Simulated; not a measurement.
# CeRbTe2, PBE with spin-orbit coupling: a self-consistent calculation at fixed positions

Program: an electronic-structure code (development build), plane waves with its own PAW datasets. The cell is strained, with displaced atoms. It was generated, and needn't be a real material.

## Input

Lengths are in Å, energies in eV and positions fractional. Keys for the starting density, mixing and convergence are left out.

```yaml
crystal:
  lattice:
    - [4.726061, -0.004942, 0.024423]
    - [-2.367311, 4.09075, -0.008183]
    - [-2.320117, 1.373676, 8.784796]
  atoms:
    - { symbol: Ce, position: [0.010373, 0.975263, 0.99861], spin: 1, spin_axis: [0.99999, -0.00105, 0.00517] }
    - { symbol: Rb, position: [0.4979, 0.500696, 0.505279] }
    - { symbol: Te, position: [0.177308, 0.714804, 0.791395] }
    - { symbol: Te, position: [0.738823, 0.290424, 0.218997] }
kpoints:
  mp_grid: { grid: [5, 5, 2], shift: [0.0, 0.0, 0.5] }
magnetization:
  noncollinear: true
  spin_orbit: true
scf:
  occupations: { method: gaussian, width: 0.0874 }
hamiltonian:
  pseudopotentials: { kind: paw_fr }
  xc: pbe
basis:
  ecutwfc: 420
```

## Result

- Free energy: -23819.8557 eV per cell, -5954.9639 eV per atom (its zero depends on the PAW datasets)
- Energy extrapolated to zero smearing: -23819.8555 eV per cell
- Valence electrons: 53
- k-points at the start of the run: 50
- Spin: spinor wavefunctions
- Total spin moment of the cell: about (0.3, -0.2, -0.3) μB

Electrons near each atom are the smooth valence density's integral over a sphere (radii in Å: Ce 1.40, Rb 1.40, Te 1.40). The spheres may overlap, only waves up to 11 Å⁻¹ are summed, and the values aren't ionic charges. The spin moments are the program's own, under a smooth weight round each atom that overlaps its neighbours', so an atom can show some of a neighbour's spin and they needn't add up to the total.

| Atom | Electrons | Spin moment (x, y, z), μB |
|---|---|---|
| Ce 1 | 9.24 | 0.31, -0.19, -0.27 |
| Rb 2 | 7.46 | 0.00, 0.00, 0.00 |
| Te 3 | 14.21 | -0.01, 0.00, 0.00 |
| Te 4 | 14.17 | -0.01, 0.00, 0.00 |

Long-wave Fourier components of the smooth valence density, as its integral over the cell times exp(-iG·r), in electrons:

| h k l | d, Å | Re | Im |
|---|---|---|---|
| 0 0 1 | 8.795 | 9.25 | 0.11 |
| 0 0 2 | 4.398 | -8.89 | 1.17 |
| 1 0 0 | 4.046 | 5.45 | 0.64 |
| 1 -1 -1 | 4.042 | -3.20 | -3.17 |
| 0 1 0 | 4.039 | -4.56 | 1.18 |
| 1 -1 0 | 3.920 | -10.3 | -7.75 |
| 0 1 1 | 3.907 | -11.1 | 2.01 |
| 1 0 -1 | 3.894 | -8.12 | -6.37 |
| 1 0 1 | 3.490 | 31.4 | 4.47 |
| 0 1 -1 | 3.472 | 29.5 | 1.28 |
| 1 -1 -2 | 3.467 | 28.7 | 5.67 |
| 1 -1 1 | 3.248 | -4.76 | -2.42 |
| 0 1 2 | 3.235 | -3.81 | 1.60 |
| 1 0 -2 | 3.216 | -10.8 | -4.71 |

This state isn't known to be the ground state. An open f shell has many self-consistent states, and a run often ends in a higher one.
